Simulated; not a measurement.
# Br2Nd2Zn2Se6, r2SCAN +U: a self-consistent calculation at fixed positions

Program: an electronic-structure code (development build), plane waves with its own PAW datasets. The cell is a known structure type with other elements put in, at an estimated volume. It was generated, and needn't be a real material.

## Input

Lengths are in Å, energies in eV and positions fractional. Keys for the starting density, mixing and convergence are left out.

```yaml
crystal:
  lattice:
    - [4.141459, 0.0, 0.0]
    - [2.070729, -7.719631, 0.0]
    - [0.0, 0.0, -10.992997]
  atoms:
    - { symbol: Br, position: [0.7429, 0.5142, 0.75] }
    - { symbol: Br, position: [0.2571, 0.4858, 0.25] }
    - { symbol: Nd, position: [0.0, 0.0, 0.0] }
    - { symbol: Nd, position: [0.0, 0.0, 0.5] }
    - { symbol: Zn, position: [0.45998, 0.08004, 0.75] }
    - { symbol: Zn, position: [0.54002, 0.91996, 0.25] }
    - { symbol: Se, position: [0.3746, 0.2508, 0.9381] }
    - { symbol: Se, position: [0.6254, 0.7492, 0.4381] }
    - { symbol: Se, position: [0.6254, 0.7492, 0.0619] }
    - { symbol: Se, position: [0.3746, 0.2508, 0.5619] }
    - { symbol: Se, position: [0.05888, 0.88224, 0.75] }
    - { symbol: Se, position: [0.94112, 0.11776, 0.25] }
kpoints:
  mp_grid: { grid: [5, 3, 2], shift: [0.0, 0.5, 0.0] }
magnetization:
  spin_polarized: false
scf:
  occupations: { method: methfessel_paxton, width: 0.0171 }
  lower_state_search: "off"
hamiltonian:
  pseudopotentials: { kind: paw }
  xc: r2scan
  hubbard:
    projectors: all-electron-ortho-atomic
    sites: [{ species: Zn, l: d, u_eff: 3.64 }]
basis:
  ecutwfc: 500
```

## Result

- Free energy: -59801.5135 eV per cell, -4983.4595 eV per atom (its zero depends on the PAW datasets)
- Energy extrapolated to zero smearing: -59801.5123 eV per cell
- Valence electrons: 162
- k-points at the start of the run: 16
- Spin: not polarised

Electrons near each atom are the smooth valence density's integral over a sphere (radii in Å: Br 1.40, Nd 1.40, Zn 1.40, Se 1.40). The spheres may overlap, only waves up to 11 Å⁻¹ are summed, and the values aren't ionic charges.

| Atom | Electrons |
|---|---|
| Br 1 | 5.87 |
| Br 2 | 5.87 |
| Nd 3 | 11.43 |
| Nd 4 | 11.43 |
| Zn 5 | 11.31 |
| Zn 6 | 11.31 |
| Se 7 | 14.94 |
| Se 8 | 14.94 |
| Se 9 | 14.94 |
| Se 10 | 14.94 |
| Se 11 | 15.04 |
| Se 12 | 15.04 |

Eigenvalues of the Hubbard occupation matrices (for one spin):

- Zn 5 3d: 0.99 1.00 1.00 1.00 1.00
- Zn 6 3d: 0.99 1.00 1.00 1.00 1.00

Long-wave Fourier components of the smooth valence density, as its integral over the cell times exp(-iG·r), in electrons:

| h k l | d, Å | Re | Im |
|---|---|---|---|
| 0 1 0 | 7.720 | 53.0 | 0.00 |
| 0 1 1 | 6.317 | 11.8 | 0.00 |
| 0 1 -1 | 6.317 | -11.8 | 0.00 |
| 0 0 2 | 5.497 | 1.24 | 0.00 |
| 0 1 2 | 4.478 | -8.73 | 0.00 |
| 0 1 -2 | 4.478 | -8.73 | 0.00 |
| 1 0 0 | 4.000 | -13.8 | 0.00 |
| 1 1 0 | 4.000 | -13.8 | 0.00 |
| 0 2 0 | 3.860 | -12.3 | 0.00 |
| 1 0 1 | 3.759 | 18.8 | 0.00 |
| 1 0 -1 | 3.759 | -18.8 | 0.00 |
| 1 1 1 | 3.759 | -18.8 | 0.00 |
| 1 1 -1 | 3.759 | 18.8 | 0.00 |
| 0 2 1 | 3.642 | -7.26 | 0.00 |

This state isn't known to be the ground state.
